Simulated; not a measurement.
# Cd2C2O5, PBE: a self-consistent calculation at fixed positions

Program: an electronic-structure code (development build), plane waves with its own PAW datasets. The cell is a crystal's, with a point defect. It was generated, and needn't be a real material.

## Input

Lengths are in Å, energies in eV and positions fractional. Keys for the starting density, mixing and convergence are left out.

```yaml
crystal:
  lattice:
    - [4.88112, 0.063528, -0.004224]
    - [-2.385543, 4.167389, -0.000342]
    - [-2.426767, 1.364904, 5.230987]
  atoms:
    - { symbol: Cd, position: [0.006962, 0.007918, 0.002172] }
    - { symbol: Cd, position: [0.499686, 0.492737, 0.497324] }
    - { symbol: C, position: [0.238208, 0.750763, 0.746952] }
    - { symbol: C, position: [0.749724, 0.249712, 0.260058] }
    - { symbol: O, position: [0.533202, 0.749546, 0.76423] }
    - { symbol: O, position: [0.251915, 0.013988, 0.757806] }
    - { symbol: O, position: [0.478924, 0.247481, 0.258111] }
    - { symbol: O, position: [0.759418, 0.971298, 0.250026] }
    - { symbol: O, position: [0.022738, 0.526931, 0.24913] }
kpoints:
  mp_grid: { grid: [5, 5, 4], shift: [0.5, 0.0, 0.0] }
magnetization:
  spin_polarized: false
scf:
  occupations: { method: fermi_dirac }
  lower_state_search: "off"
hamiltonian:
  pseudopotentials: { kind: paw }
  xc: pbe
basis:
  ecutwfc: 420
```

## Result

- Free energy: -19843.7582 eV per cell, -2204.8620 eV per atom (its zero depends on the PAW datasets)
- Energy extrapolated to zero smearing: -19843.7581 eV per cell
- Valence electrons: 78
- k-points at the start of the run: 51
- Spin: not polarised

Electrons near each atom are the smooth valence density's integral over a sphere (radii in Å: Cd 1.40, C 1.06, O 0.95). The spheres may overlap, only waves up to 11 Å⁻¹ are summed, and the values aren't ionic charges.

| Atom | Electrons |
|---|---|
| Cd 1 | 18.80 |
| Cd 2 | 18.75 |
| C 3 | 4.78 |
| C 4 | 5.27 |
| O 5 | 5.79 |
| O 6 | 5.98 |
| O 7 | 5.94 |
| O 8 | 5.84 |
| O 9 | 5.87 |

Long-wave Fourier components of the smooth valence density, as its integral over the cell times exp(-iG·r), in electrons:

| h k l | d, Å | Re | Im |
|---|---|---|---|
| 0 0 1 | 5.230 | 0.25 | -5.83 |
| 1 0 0 | 4.116 | -4.45 | -1.17 |
| 0 1 0 | 4.057 | 4.99 | 0.03 |
| 1 -1 -1 | 4.033 | 0.24 | -2.81 |
| 1 0 -1 | 3.752 | 17.6 | 3.98 |
| 0 1 1 | 3.700 | 17.6 | 5.40 |
| 1 -1 0 | 3.682 | 23.3 | -1.05 |
| 1 0 1 | 2.885 | 36.5 | -4.91 |
| 0 1 -1 | 2.868 | 36.8 | -3.52 |
| 1 -1 -2 | 2.859 | 31.4 | -0.27 |
| 0 0 2 | 2.615 | 0.75 | 1.69 |
| 1 0 -2 | 2.530 | 3.29 | 1.68 |
| 0 1 2 | 2.512 | -3.73 | -2.43 |
| 1 -1 1 | 2.507 | 0.23 | 4.08 |

This state isn't known to be the ground state.
